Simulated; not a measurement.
# ReZnSr2O6, LDA +U: a self-consistent calculation at fixed positions

Program: an electronic-structure code (development build), plane waves with its own PAW datasets. The cell is a known structure type with other elements put in, at an estimated volume. It was generated, and needn't be a real material.

## Input

Lengths are in Å, energies in eV and positions fractional. Keys for the starting density, mixing and convergence are left out.

```yaml
crystal:
  lattice:
    - [0.0, 4.01049044, 4.01049044]
    - [4.01049044, 0.0, 4.01049044]
    - [4.01049044, 4.01049044, 0.0]
  atoms:
    - { symbol: Re, position: [0.0, 0.0, 0.0], spin: 1.0 }
    - { symbol: Zn, position: [0.5, 0.5, 0.5] }
    - { symbol: Sr, position: [0.25, 0.25, 0.25] }
    - { symbol: Sr, position: [0.75, 0.75, 0.75] }
    - { symbol: O, position: [0.764306827, 0.235693173, 0.235693173] }
    - { symbol: O, position: [0.235693173, 0.764306827, 0.764306827] }
    - { symbol: O, position: [0.235693173, 0.764306827, 0.235693173] }
    - { symbol: O, position: [0.764306827, 0.235693173, 0.764306827] }
    - { symbol: O, position: [0.235693173, 0.235693173, 0.764306827] }
    - { symbol: O, position: [0.764306827, 0.764306827, 0.235693173] }
kpoints:
  mp_grid: { grid: [4, 4, 4], shift: [0.0, 0.0, 0.0] }
magnetization:
  spin_polarized: true
scf:
  occupations: { method: fermi_dirac }
hamiltonian:
  pseudopotentials: { kind: paw }
  xc: lda
  hubbard:
    projectors: all-electron-ortho-atomic
    sites: [{ species: Re, l: d, u_eff: 2.37 }]
basis:
  ecutwfc: 420
```

## Result

- Free energy: -24078.4772 eV per cell, -2407.8477 eV per atom (its zero depends on the PAW datasets)
- Energy extrapolated to zero smearing: -24078.4235 eV per cell
- Valence electrons: 83
- k-points at the start of the run: 8
- Spin: collinear
- Total spin moment of the cell: about 1.0 μB

Electrons near each atom are the smooth valence density's integral over a sphere (radii in Å: Re 1.40, Zn 1.40, Sr 1.40, O 0.95). The spheres may overlap, only waves up to 11 Å⁻¹ are summed, and the values aren't ionic charges. The spin moments are the program's own, from other spheres that don't overlap.

| Atom | Electrons | Spin moment, μB |
|---|---|---|
| Re 1 | 15.00 | 0.43 |
| Zn 2 | 11.48 | 0.01 |
| Sr 3 | 7.97 | 0.01 |
| Sr 4 | 7.97 | 0.01 |
| O 5 | 5.72 | 0.01 |
| O 6 | 5.72 | 0.01 |
| O 7 | 5.72 | 0.01 |
| O 8 | 5.72 | 0.01 |
| O 9 | 5.72 | 0.01 |
| O 10 | 5.72 | 0.01 |

Eigenvalues of the Hubbard occupation matrices (spin up; spin down):

- Re 1 5d: 0.43 0.43 0.63 0.63 0.63; 0.40 0.40 0.40 0.42 0.42

Long-wave Fourier components of the smooth valence density, as its integral over the cell times exp(-iG·r), in electrons:

| h k l | d, Å | Re | Im |
|---|---|---|---|
| 0 0 1 | 4.631 | 3.97 | 0.00 |
| 0 1 0 | 4.631 | 3.97 | 0.00 |
| 1 0 0 | 4.631 | 3.97 | 0.00 |
| 1 1 1 | 4.631 | 3.97 | 0.00 |
| 0 1 1 | 4.011 | 17.9 | 0.00 |
| 1 0 1 | 4.011 | 17.9 | 0.00 |
| 1 1 0 | 4.011 | 17.9 | 0.00 |
| 0 1 -1 | 2.836 | 15.9 | 0.00 |
| 1 0 -1 | 2.836 | 15.9 | 0.00 |
| 1 1 2 | 2.836 | 15.9 | 0.00 |
| 1 2 1 | 2.836 | 15.9 | 0.00 |
| 1 -1 0 | 2.836 | 15.9 | 0.00 |
| 2 1 1 | 2.836 | 15.9 | 0.00 |
| 0 1 2 | 2.418 | -1.90 | 0.00 |

This state isn't known to be the ground state.
